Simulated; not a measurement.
# KSmS2, PBE: a self-consistent calculation at fixed positions

Program: an electronic-structure code (development build), plane waves with its own PAW datasets. The cell is strained, with displaced atoms. It was generated, and needn't be a real material.

## Input

Lengths are in Å, energies in eV and positions fractional. Keys for the starting density, mixing and convergence are left out.

```yaml
crystal:
  lattice:
    - [1.978678, 3.537815, -0.002517]
    - [-2.194549, 3.662448, -0.042712]
    - [0.143181, -2.446359, 7.256995]
  atoms:
    - { symbol: K, position: [0.06865, 0.931724, 0.004734] }
    - { symbol: Sm, position: [0.525942, 0.486208, 0.512736] }
    - { symbol: S, position: [0.168191, 0.316383, 0.723714] }
    - { symbol: S, position: [0.754028, 0.799731, 0.286115] }
kpoints:
  mp_grid: { grid: [5, 5, 3], shift: [0.5, 0.0, 0.5] }
magnetization:
  spin_polarized: false
scf:
  occupations: { method: fermi_dirac }
  lower_state_search: "off"
hamiltonian:
  pseudopotentials: { kind: paw }
  xc: pbe
basis:
  ecutwfc: 420
```

## Result

- Free energy: -11588.6200 eV per cell, -2897.1550 eV per atom (its zero depends on the PAW datasets)
- Energy extrapolated to zero smearing: -11588.2170 eV per cell
- Valence electrons: 37
- k-points at the start of the run: 38
- Spin: not polarised

Electrons near each atom are the smooth valence density's integral over a sphere (radii in Å: K 1.40, Sm 1.40, S 1.32). The spheres may overlap, only waves up to 11 Å⁻¹ are summed, and the values aren't ionic charges.

| Atom | Electrons |
|---|---|
| K 1 | 7.90 |
| Sm 2 | 13.65 |
| S 3 | 5.39 |
| S 4 | 5.31 |

Long-wave Fourier components of the smooth valence density, as its integral over the cell times exp(-iG·r), in electrons:

| h k l | d, Å | Re | Im |
|---|---|---|---|
| 0 0 1 | 7.240 | -8.13 | 0.92 |
| 0 1 0 | 3.636 | -5.09 | 1.68 |
| 0 0 2 | 3.620 | 9.32 | -1.57 |
| 1 1 -1 | 3.554 | -4.31 | 0.14 |
| 0 1 -1 | 3.529 | 8.67 | 6.44 |
| 1 0 0 | 3.476 | -2.67 | -0.34 |
| 1 1 0 | 3.401 | 8.90 | 0.02 |
| 1 0 -1 | 3.335 | 8.47 | -4.72 |
| 0 1 1 | 3.027 | 18.4 | -0.09 |
| 1 1 -2 | 3.014 | 19.1 | 0.69 |
| 1 0 1 | 2.965 | 17.3 | -3.25 |
| 0 1 -2 | 2.850 | -1.68 | -0.42 |
| 1 1 1 | 2.754 | -1.36 | 0.79 |
| 1 0 -2 | 2.719 | -3.03 | -1.44 |

This state isn't known to be the ground state.
